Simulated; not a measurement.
# Cs2Pr2Zn2Sb6, PBE: a self-consistent calculation at fixed positions

Program: an electronic-structure code (development build), plane waves with its own PAW datasets. The cell is a known structure type with other elements put in, then strained and with its atoms displaced. It was generated, and needn't be a real material.

## Input

Lengths are in Å, energies in eV and positions fractional. Keys for the starting density, mixing and convergence are left out.

```yaml
crystal:
  lattice:
    - [4.30059, -0.017056, -0.031677]
    - [2.181917, -8.226959, -0.086891]
    - [0.084171, -0.101833, -11.636808]
  atoms:
    - { symbol: Cs, position: [0.730445, 0.532188, 0.727812] }
    - { symbol: Cs, position: [0.269559, 0.485825, 0.229194] }
    - { symbol: Pr, position: [0.934033, 0.964107, 0.008934] }
    - { symbol: Pr, position: [0.952315, 0.025373, 0.510335] }
    - { symbol: Zn, position: [0.435434, 0.08058, 0.750936] }
    - { symbol: Zn, position: [0.57944, 0.918589, 0.251323] }
    - { symbol: Sb, position: [0.381343, 0.236337, 0.955897] }
    - { symbol: Sb, position: [0.626691, 0.747906, 0.427207] }
    - { symbol: Sb, position: [0.593509, 0.718793, 0.048844] }
    - { symbol: Sb, position: [0.318969, 0.306153, 0.570712] }
    - { symbol: Sb, position: [0.010967, 0.922678, 0.763599] }
    - { symbol: Sb, position: [0.97205, 0.164682, 0.238637] }
kpoints:
  mp_grid: { grid: [4, 3, 2], shift: [0.0, 0.5, 0.0] }
magnetization:
  spin_polarized: false
scf:
  occupations: { method: fermi_dirac }
  lower_state_search: "off"
hamiltonian:
  pseudopotentials: { kind: paw }
  xc: pbe
basis:
  ecutwfc: 420
```

## Result

- Free energy: -70757.3518 eV per cell, -5896.4460 eV per atom (its zero depends on the PAW datasets)
- Energy extrapolated to zero smearing: -70756.9448 eV per cell
- Valence electrons: 158
- k-points at the start of the run: 14
- Spin: not polarised

Electrons near each atom are the smooth valence density's integral over a sphere (radii in Å: Cs 1.40, Pr 1.40, Zn 1.40, Sb 1.40). The spheres may overlap, only waves up to 11 Å⁻¹ are summed, and the values aren't ionic charges.

| Atom | Electrons |
|---|---|
| Cs 1 | 6.71 |
| Cs 2 | 6.73 |
| Pr 3 | 10.53 |
| Pr 4 | 10.36 |
| Zn 5 | 11.39 |
| Zn 6 | 11.20 |
| Sb 7 | 13.06 |
| Sb 8 | 13.12 |
| Sb 9 | 13.16 |
| Sb 10 | 13.09 |
| Sb 11 | 13.33 |
| Sb 12 | 13.05 |

Long-wave Fourier components of the smooth valence density, as its integral over the cell times exp(-iG·r), in electrons:

| h k l | d, Å | Re | Im |
|---|---|---|---|
| 0 0 1 | 11.635 | 3.83 | -0.51 |
| 0 1 0 | 8.217 | 39.9 | -3.12 |
| 0 1 1 | 6.767 | 14.6 | 6.92 |
| 0 1 -1 | 6.658 | -5.85 | -1.91 |
| 0 0 2 | 5.817 | -1.93 | -5.65 |
| 0 1 2 | 4.787 | -17.3 | 11.2 |
| 0 1 -2 | 4.710 | -2.70 | -2.62 |
| 1 1 0 | 4.168 | -16.1 | 0.09 |
| 1 0 0 | 4.152 | -11.6 | 4.15 |
| 0 2 0 | 4.109 | -5.63 | 0.26 |
| 1 1 1 | 3.947 | -13.8 | 3.66 |
| 1 0 1 | 3.923 | 9.53 | 2.05 |
| 1 1 -1 | 3.901 | 18.1 | 0.33 |
| 1 0 -1 | 3.899 | -17.2 | -1.54 |

This state isn't known to be the ground state.
